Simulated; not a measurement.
# S4SnC, PBE: a self-consistent calculation at fixed positions

Program: an electronic-structure code (development build), plane waves with its own PAW datasets. The cell is a known structure type with other elements put in, then strained and with its atoms displaced. It was generated, and needn't be a real material.

## Input

Lengths are in Å, energies in eV and positions fractional. Keys for the starting density, mixing and convergence are left out.

```yaml
crystal:
  lattice:
    - [-0.012901, 5.585418, -0.010207]
    - [5.517434, -0.012901, -0.093498]
    - [2.827574, 2.79448, -4.494893]
  atoms:
    - { symbol: S, position: [0.365551, 0.404432, 0.720338] }
    - { symbol: S, position: [0.512509, 0.123538, 0.28965] }
    - { symbol: S, position: [0.855286, 0.796354, 0.786976] }
    - { symbol: S, position: [0.200258, 0.630579, 0.267392] }
    - { symbol: Sn, position: [0.009949, 0.955708, 0.040425] }
    - { symbol: C, position: [0.221702, 0.759124, 0.523477] }
kpoints:
  mp_grid: { grid: [4, 4, 4], shift: [0.0, 0.0, 0.0] }
magnetization:
  spin_polarized: false
scf:
  occupations: { method: fermi_dirac }
  lower_state_search: "off"
hamiltonian:
  pseudopotentials: { kind: paw }
  xc: pbe
basis:
  ecutwfc: 420
```

## Result

- Free energy: -9880.7685 eV per cell, -1646.7947 eV per atom (its zero depends on the PAW datasets)
- Energy extrapolated to zero smearing: -9880.7665 eV per cell
- Valence electrons: 42
- k-points at the start of the run: 36
- Spin: not polarised

Electrons near each atom are the smooth valence density's integral over a sphere (radii in Å: S 1.32, Sn 1.40, C 1.06). The spheres may overlap, only waves up to 11 Å⁻¹ are summed, and the values aren't ionic charges.

| Atom | Electrons |
|---|---|
| S 1 | 5.24 |
| S 2 | 5.17 |
| S 3 | 5.21 |
| S 4 | 5.34 |
| Sn 5 | 12.33 |
| C 6 | 3.54 |

Long-wave Fourier components of the smooth valence density, as its integral over the cell times exp(-iG·r), in electrons:

| h k l | d, Å | Re | Im |
|---|---|---|---|
| 0 1 1 | 4.758 | 9.19 | -3.27 |
| 1 0 1 | 4.736 | 8.26 | 3.99 |
| 1 0 0 | 4.720 | 8.03 | -7.19 |
| 0 1 0 | 4.616 | 8.25 | 7.57 |
| 0 0 1 | 4.441 | 5.88 | -2.17 |
| 1 -1 0 | 3.934 | 7.35 | -5.15 |
| 1 1 1 | 3.915 | 6.19 | -2.32 |
| 1 -1 -1 | 2.977 | 11.2 | -8.99 |
| 1 1 2 | 2.977 | 9.64 | -12.0 |
| 1 -1 1 | 2.914 | 9.22 | 4.35 |
| 1 1 0 | 2.899 | 8.17 | 10.3 |
| 2 0 1 | 2.793 | 2.53 | -3.21 |
| 0 2 1 | 2.757 | 0.97 | 1.56 |
| 0 1 2 | 2.646 | 7.88 | 0.14 |

This state isn't known to be the ground state.
